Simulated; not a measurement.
# Ni2C2O6, revPBE +U: a self-consistent calculation at fixed positions

Program: an electronic-structure code (development build), plane waves with its own PAW datasets. The cell is a known structure type with other elements put in, at an estimated volume. It was generated, and needn't be a real material.

## Input

Lengths are in Å, energies in eV and positions fractional. Keys for the starting density, mixing and convergence are left out.

```yaml
crystal:
  lattice:
    - [2.15880937, 3.73916639, 0.0]
    - [-2.15880937, 3.73916639, 0.0]
    - [0.0, -2.49277793, 4.14412055]
  atoms:
    - { symbol: Ni, position: [0.0, 0.0, 0.0] }
    - { symbol: Ni, position: [0.5, 0.5, 0.5] }
    - { symbol: C, position: [0.25, 0.25, 0.75] }
    - { symbol: C, position: [0.75, 0.75, 0.25] }
    - { symbol: O, position: [0.5398, 0.9602, 0.75] }
    - { symbol: O, position: [0.25, 0.5398, 0.75] }
    - { symbol: O, position: [0.9602, 0.25, 0.75] }
    - { symbol: O, position: [0.4602, 0.0398, 0.25] }
    - { symbol: O, position: [0.75, 0.4602, 0.25] }
    - { symbol: O, position: [0.0398, 0.75, 0.25] }
  symmetry: { detect: false, time_reversal: true }
kpoints:
  mp_grid: { grid: [5, 5, 4], shift: [0.0, 0.0, 0.5] }
magnetization:
  spin_polarized: true
scf:
  occupations: { method: methfessel_paxton, width: 0.1107 }
  lower_state_search: "off"
hamiltonian:
  pseudopotentials: { kind: paw }
  xc: revpbe
  hubbard: { projectors: atomic, sites: [{ species: Ni, l: d, u_eff: 2.54 }] }
basis:
  ecutwfc: 420
```

## Result

- Free energy: -15591.8327 eV per cell, -1559.1833 eV per atom (its zero depends on the PAW datasets)
- Energy extrapolated to zero smearing: -15591.8327 eV per cell
- Valence electrons: 80
- k-points at the start of the run: 50
- Spin: collinear
- Total spin moment of the cell: about 0.0 μB

Electrons near each atom are the smooth valence density's integral over a sphere (radii in Å: Ni 1.38, C 1.06, O 0.95). The spheres may overlap, only waves up to 11 Å⁻¹ are summed, and the values aren't ionic charges. The spin moments are the program's own, from other spheres that don't overlap.

| Atom | Electrons | Spin moment, μB |
|---|---|---|
| Ni 1 | 19.41 | -1.50 |
| Ni 2 | 19.41 | 1.50 |
| C 3 | 6.46 | 0.00 |
| C 4 | 6.46 | 0.00 |
| O 5 | 6.19 | 0.00 |
| O 6 | 6.19 | 0.00 |
| O 7 | 6.19 | 0.00 |
| O 8 | 6.19 | 0.00 |
| O 9 | 6.19 | 0.00 |
| O 10 | 6.19 | 0.00 |

Long-wave Fourier components of the smooth valence density, as its integral over the cell times exp(-iG·r), in electrons:

| h k l | d, Å | Re | Im |
|---|---|---|---|
| 0 1 -1 | 3.204 | 18.8 | 0.00 |
| 1 0 -1 | 3.204 | 18.8 | 0.00 |
| 1 1 0 | 3.204 | 18.8 | 0.00 |
| 0 1 1 | 2.390 | 30.7 | 0.00 |
| 1 0 1 | 2.390 | 30.7 | 0.00 |
| 1 1 -2 | 2.390 | 30.7 | 0.00 |
| 1 -1 0 | 2.159 | 15.6 | 0.00 |
| 1 2 -1 | 2.159 | 15.6 | 0.00 |
| 2 1 -1 | 2.159 | 15.6 | 0.00 |
| 0 0 2 | 2.072 | -0.15 | 0.00 |
| 1 -1 1 | 1.915 | -14.0 | 0.00 |
| 1 -1 -1 | 1.915 | 14.0 | 0.00 |
| 1 2 -2 | 1.915 | 14.0 | 0.00 |
| 2 1 -2 | 1.915 | -14.0 | 0.00 |

This state isn't known to be the ground state.
